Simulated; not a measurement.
# Ga4Te6, r2SCAN: a self-consistent calculation at fixed positions

Program: an electronic-structure code (development build), plane waves with its own PAW datasets. The cell is a known structure type with other elements put in, at an estimated volume. It was generated, and needn't be a real material.

## Input

Lengths are in Å, energies in eV and positions fractional. Keys for the starting density, mixing and convergence are left out.

```yaml
crystal:
  lattice:
    - [0.0, 3.930845, 0.0]
    - [7.044959, -1.965422, 0.0]
    - [0.855112, 0.0, -9.773966]
  atoms:
    - { symbol: Ga, position: [0.205, 0.41, 0.855] }
    - { symbol: Ga, position: [0.795, 0.59, 0.145] }
    - { symbol: Ga, position: [0.615, 0.23, 0.555] }
    - { symbol: Ga, position: [0.385, 0.77, 0.445] }
    - { symbol: Te, position: [0.032, 0.064, 0.718] }
    - { symbol: Te, position: [0.968, 0.936, 0.282] }
    - { symbol: Te, position: [0.78, 0.56, 0.663] }
    - { symbol: Te, position: [0.22, 0.44, 0.337] }
    - { symbol: Te, position: [0.375, 0.75, 0.966] }
    - { symbol: Te, position: [0.625, 0.25, 0.034] }
kpoints:
  mp_grid: { grid: [5, 3, 2], shift: [0.5, 0.5, 0.0] }
magnetization:
  spin_polarized: false
scf:
  occupations: { method: gaussian, width: 0.0272 }
  lower_state_search: "off"
hamiltonian:
  pseudopotentials: { kind: paw }
  xc: r2scan
basis:
  ecutwfc: 500
```

## Result

- Free energy: -57130.8006 eV per cell, -5713.0801 eV per atom (its zero depends on the PAW datasets)
- Energy extrapolated to zero smearing: -57130.8000 eV per cell
- Valence electrons: 148
- k-points at the start of the run: 16
- Spin: not polarised

Electrons near each atom are the smooth valence density's integral over a sphere (radii in Å: Ga 1.40, Te 1.40). The spheres may overlap, only waves up to 11 Å⁻¹ are summed, and the values aren't ionic charges.

| Atom | Electrons |
|---|---|
| Ga 1 | 11.91 |
| Ga 2 | 11.91 |
| Ga 3 | 11.84 |
| Ga 4 | 11.84 |
| Te 5 | 14.06 |
| Te 6 | 14.06 |
| Te 7 | 14.13 |
| Te 8 | 14.13 |
| Te 9 | 14.08 |
| Te 10 | 14.08 |

Long-wave Fourier components of the smooth valence density, as the integral over the cell of the density times exp(-iG·r), in electrons:

| h k l | d, Å | Re | Im |
|---|---|---|---|
| 0 0 1 | 9.774 | -0.35 | 0.00 |
| 0 1 0 | 7.018 | -17.5 | 0.00 |
| 0 1 1 | 5.952 | 7.15 | 0.00 |
| 0 1 -1 | 5.479 | -19.9 | 0.00 |
| 0 0 2 | 4.887 | -0.47 | 0.00 |
| 0 1 2 | 4.185 | -11.7 | 0.00 |
| 0 1 -2 | 3.856 | 4.50 | 0.00 |
| 1 0 0 | 3.785 | 0.83 | 0.00 |
| 1 -1 0 | 3.785 | 0.83 | 0.00 |
| 1 0 1 | 3.558 | -4.00 | 0.00 |
| 1 -1 -1 | 3.558 | -4.00 | 0.00 |
| 0 2 0 | 3.509 | -1.69 | 0.00 |
| 1 0 -1 | 3.502 | -3.77 | 0.00 |
| 1 -1 1 | 3.502 | -3.77 | 0.00 |

This state isn't known to be the ground state.
